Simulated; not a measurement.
# Ga20Mn8, r2SCAN: a self-consistent calculation at fixed positions

Program: an electronic-structure code (development build), plane waves with its own PAW datasets. The cell is a slab in vacuum. It was generated, and needn't be a real material.

## Input

Lengths are in Å, energies in eV and positions fractional. Keys for the starting density, mixing and convergence are left out.

```yaml
crystal:
  lattice:
    - [2.783385, 0.0, 0.0]
    - [0.259997, 9.375315, 0.0]
    - [0.0, 0.0, 34.04464297]
  atoms:
    - { symbol: Ga, position: [0.009039, 0.464124, 0.39497041] }
    - { symbol: Ga, position: [0.169819, 0.491667, 0.66723794] }
    - { symbol: Ga, position: [0.087305, 0.991653, 0.25075338] }
    - { symbol: Ga, position: [0.162541, 0.014215, 0.52900229] }
    - { symbol: Ga, position: [0.033618, 0.202476, 0.4138151] }
    - { symbol: Ga, position: [0.125579, 0.195837, 0.67763626] }
    - { symbol: Ga, position: [0.0777, 0.930421, 0.44981719] }
    - { symbol: Ga, position: [0.105421, 0.928924, 0.71101439] }
    - { symbol: Ga, position: [0.018542, 0.779549, 0.37374382] }
    - { symbol: Ga, position: [0.137338, 0.807162, 0.64704739] }
    - { symbol: Ga, position: [0.024625, 0.069974, 0.33463] }
    - { symbol: Ga, position: [0.011796, 0.053379, 0.61327725] }
    - { symbol: Ga, position: [0.00334, 0.712298, 0.24967217] }
    - { symbol: Ga, position: [0.136557, 0.671275, 0.52467116] }
    - { symbol: Ga, position: [0.063617, 0.415709, 0.47834121] }
    - { symbol: Ga, position: [0.157826, 0.436134, 0.74691983] }
    - { symbol: Ga, position: [0.984733, 0.295944, 0.27736519] }
    - { symbol: Ga, position: [0.159347, 0.304163, 0.53966797] }
    - { symbol: Ga, position: [0.066041, 0.549252, 0.31566518] }
    - { symbol: Ga, position: [0.135701, 0.55359, 0.58005178] }
    - { symbol: Mn, position: [0.597478, 0.672188, 0.43593681] }
    - { symbol: Mn, position: [0.692815, 0.643066, 0.708413] }
    - { symbol: Mn, position: [0.502947, 0.812915, 0.30413146] }
    - { symbol: Mn, position: [0.579772, 0.822944, 0.57549122] }
    - { symbol: Mn, position: [0.526428, 0.327666, 0.35480068] }
    - { symbol: Mn, position: [0.61863, 0.307073, 0.61099652] }
    - { symbol: Mn, position: [0.587411, 0.200946, 0.47633236] }
    - { symbol: Mn, position: [0.669914, 0.156311, 0.75032783] }
kpoints:
  mp_grid: { grid: [6, 2, 1], shift: [0.5, 0.5, 0.0] }
magnetization:
  spin_polarized: false
scf:
  occupations: { method: methfessel_paxton, width: 0.0117 }
  lower_state_search: "off"
hamiltonian:
  pseudopotentials: { kind: paw }
  xc: r2scan
efield:
  axis: 3
  dipole_correction: true
basis:
  ecutwfc: 500
```

## Result

- Free energy: -107020.0850 eV per cell, -3822.1459 eV per atom (its zero depends on the PAW datasets)
- Energy extrapolated to zero smearing: -107020.0851 eV per cell
- Valence electrons: 380
- k-points at the start of the run: 6
- Spin: not polarised

Electrons near each atom are the smooth valence density's integral over a sphere (radii in Å: Ga 1.40, Mn 1.40). The spheres may overlap, only waves up to 11 Å⁻¹ are summed, and the values aren't ionic charges.

| Atom | Electrons |
|---|---|
| Ga 1 | 12.35 |
| Ga 2 | 12.08 |
| Ga 3 | 11.81 |
| Ga 4 | 11.94 |
| Ga 5 | 12.14 |
| Ga 6 | 11.97 |
| Ga 7 | 11.81 |
| Ga 8 | 11.93 |
| Ga 9 | 11.90 |
| Ga 10 | 12.03 |
| Ga 11 | 11.81 |
| Ga 12 | 12.02 |
| Ga 13 | 11.99 |
| Ga 14 | 12.13 |
| Ga 15 | 12.18 |
| Ga 16 | 11.82 |
| Ga 17 | 11.76 |
| Ga 18 | 12.11 |
| Ga 19 | 11.93 |
| Ga 20 | 12.14 |
| Mn 21 | 14.18 |
| Mn 22 | 14.34 |
| Mn 23 | 14.41 |
| Mn 24 | 14.34 |
| Mn 25 | 14.55 |
| Mn 26 | 14.21 |
| Mn 27 | 14.61 |
| Mn 28 | 13.98 |

Long-wave Fourier components of the smooth valence density, as its integral over the cell times exp(-iG·r), in electrons:

| h k l | d, Å | Re | Im |
|---|---|---|---|
| 0 0 1 | 34.045 | -223 | 1.49 |
| 0 0 2 | 17.022 | -26.0 | -0.87 |
| 0 0 3 | 11.348 | 69.9 | -0.10 |
| 0 1 0 | 9.375 | -5.35 | -7.93 |
| 0 1 1 | 9.039 | 21.5 | 4.10 |
| 0 1 -1 | 9.039 | -6.91 | 11.4 |
| 0 0 4 | 8.511 | 24.6 | -1.70 |
| 0 1 2 | 8.212 | 2.77 | -17.1 |
| 0 1 -2 | 8.212 | -12.3 | -0.02 |
| 0 1 3 | 7.228 | -29.2 | 24.3 |
| 0 1 -3 | 7.228 | 16.2 | -8.06 |
| 0 0 5 | 6.809 | -35.5 | 4.16 |
| 0 1 4 | 6.302 | 12.0 | -3.43 |
| 0 1 -4 | 6.302 | 9.93 | 0.94 |

This state isn't known to be the ground state.
